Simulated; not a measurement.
# KF3, r2SCAN: a self-consistent calculation at fixed positions

Program: an electronic-structure code (development build), plane waves with its own PAW datasets. The cell is a crystal's, with a point defect. It was generated, and needn't be a real material.

## Input

Lengths are in Å, energies in eV and positions fractional. Keys for the starting density, mixing and convergence are left out.

```yaml
crystal:
  lattice:
    - [3.982578, 0.044021, 0.052224]
    - [0.044021, 4.135318, 0.017447]
    - [0.052224, 0.017447, 3.966234]
  atoms:
    - { symbol: K, position: [0.002434, 0.004006, 0.003563] }
    - { symbol: F, position: [0.492711, 0.526274, 0.98696] }
    - { symbol: F, position: [0.003245, 0.522962, 0.56438] }
    - { symbol: F, position: [0.509458, 0.036444, 0.472722] }
kpoints:
  mp_grid: { grid: [5, 4, 5], shift: [0.0, 0.0, 0.5] }
magnetization:
  spin_polarized: false
scf:
  occupations: { method: methfessel_paxton, width: 0.0146 }
  lower_state_search: "off"
hamiltonian:
  pseudopotentials: { kind: paw }
  xc: r2scan
basis:
  ecutwfc: 500
```

## Result

- Free energy: -3966.9209 eV per cell, -991.7302 eV per atom (its zero depends on the PAW datasets)
- Energy extrapolated to zero smearing: -3966.9208 eV per cell
- Valence electrons: 30
- k-points at the start of the run: 51
- Spin: not polarised

Electrons near each atom are the smooth valence density's integral over a sphere (radii in Å: K 1.40, F 0.96). The spheres may overlap, only waves up to 11 Å⁻¹ are summed, and the values aren't ionic charges.

| Atom | Electrons |
|---|---|
| K 1 | 7.83 |
| F 2 | 6.41 |
| F 3 | 6.41 |
| F 4 | 6.44 |

Long-wave Fourier components of the smooth valence density, as its integral over the cell times exp(-iG·r), in electrons:

| h k l | d, Å | Re | Im |
|---|---|---|---|
| 0 1 0 | 4.135 | 0.26 | 0.33 |
| 1 0 0 | 3.981 | 0.18 | -0.14 |
| 0 0 1 | 3.965 | 0.70 | 1.70 |
| 1 1 0 | 2.899 | -0.15 | 1.54 |
| 0 1 1 | 2.873 | -1.16 | -2.23 |
| 0 1 -1 | 2.850 | -0.04 | 4.65 |
| 1 0 1 | 2.847 | 0.07 | 1.90 |
| 1 -1 0 | 2.837 | -0.46 | -0.39 |
| 1 0 -1 | 2.773 | -0.23 | -2.90 |
| 1 1 1 | 2.368 | 16.8 | -3.42 |
| 1 -1 1 | 2.322 | 16.7 | 1.51 |
| 1 1 -1 | 2.313 | 16.5 | -1.89 |
| 1 -1 -1 | 2.293 | 16.4 | 2.94 |
| 0 2 0 | 2.067 | 14.4 | -4.40 |

This state isn't known to be the ground state.
